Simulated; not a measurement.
# Rb4Ag2S8Ta2, r2SCAN: a self-consistent calculation at fixed positions

Program: an electronic-structure code (development build), plane waves with its own PAW datasets. The cell matches entry 4027811 of the Crystallography Open Database, at 1.002 times its volume per atom.

## Input

Lengths are in Å, energies in eV and positions fractional. Keys for the starting density, mixing and convergence are left out.

```yaml
crystal:
  lattice:
    - [0.0, 6.78418111, 11.75724602]
    - [2.97833556, 0.0, 11.75724602]
    - [2.97833556, 6.78418111, 0.0]
  atoms:
    - { symbol: Rb, position: [0.55477, 0.55477, 0.19523] }
    - { symbol: Rb, position: [0.19523, 0.19523, 0.55477] }
    - { symbol: Rb, position: [0.44523, 0.44523, 0.80477] }
    - { symbol: Rb, position: [0.80477, 0.80477, 0.44523] }
    - { symbol: Ag, position: [0.875, 0.875, 0.875] }
    - { symbol: Ag, position: [0.125, 0.125, 0.125] }
    - { symbol: S, position: [0.25634, 0.88074, 0.79366] }
    - { symbol: S, position: [0.88074, 0.25634, 0.56926] }
    - { symbol: S, position: [0.56926, 0.79366, 0.88074] }
    - { symbol: S, position: [0.79366, 0.56926, 0.25634] }
    - { symbol: S, position: [0.74366, 0.11926, 0.20634] }
    - { symbol: S, position: [0.11926, 0.74366, 0.43074] }
    - { symbol: S, position: [0.43074, 0.20634, 0.11926] }
    - { symbol: S, position: [0.20634, 0.43074, 0.74366] }
    - { symbol: Ta, position: [0.375, 0.375, 0.375] }
    - { symbol: Ta, position: [0.625, 0.625, 0.625] }
kpoints:
  mp_grid: { grid: [4, 4, 4], shift: [0.5, 0.5, 0.0] }
magnetization:
  spin_polarized: false
scf:
  occupations: { method: cold, width: 0.1253 }
  lower_state_search: "off"
hamiltonian:
  pseudopotentials: { kind: paw }
  xc: r2scan
basis:
  ecutwfc: 500
```

## Result

- Free energy: -55474.6991 eV per cell, -3467.1687 eV per atom (its zero depends on the PAW datasets)
- Energy extrapolated to zero smearing: -55474.6991 eV per cell
- Valence electrons: 148
- k-points at the start of the run: 15
- Spin: not polarised

Electrons near each atom are the smooth valence density's integral over a sphere (radii in Å: Rb 1.40, Ag 1.40, S 1.32, Ta 1.40). The spheres may overlap, only waves up to 11 Å⁻¹ are summed, and the values aren't ionic charges.

| Atom | Electrons |
|---|---|
| Rb 1 | 7.45 |
| Rb 2 | 7.45 |
| Rb 3 | 7.45 |
| Rb 4 | 7.45 |
| Ag 5 | 18.13 |
| Ag 6 | 18.13 |
| S 7 | 5.43 |
| S 8 | 5.43 |
| S 9 | 5.43 |
| S 10 | 5.43 |
| S 11 | 5.43 |
| S 12 | 5.43 |
| S 13 | 5.43 |
| S 14 | 5.43 |
| Ta 15 | 11.54 |
| Ta 16 | 11.54 |

Long-wave Fourier components of the smooth valence density, as its integral over the cell times exp(-iG·r), in electrons:

| h k l | d, Å | Re | Im |
|---|---|---|---|
| 2 2 0 | 5.879 | -55.3 | 0.00 |
| 0 1 -1 | 5.876 | 46.2 | 0.00 |
| 2 1 1 | 5.876 | -46.2 | 0.00 |
| 0 0 1 | 5.313 | 1.50 | 0.00 |
| 1 0 0 | 5.313 | 1.50 | 0.00 |
| 0 1 0 | 5.313 | 1.50 | 0.00 |
| 1 1 1 | 5.313 | -1.50 | 0.00 |
| 1 1 -1 | 4.477 | 11.3 | 0.00 |
| 2 1 0 | 4.477 | -11.3 | 0.00 |
| 1 2 0 | 4.477 | -11.3 | 0.00 |
| 2 2 1 | 4.477 | -11.3 | 0.00 |
| 2 2 -1 | 3.562 | -9.02 | 0.00 |
| 3 2 0 | 3.562 | -9.02 | 0.00 |
| 3 3 1 | 3.562 | 9.02 | 0.00 |

This state isn't known to be the ground state.
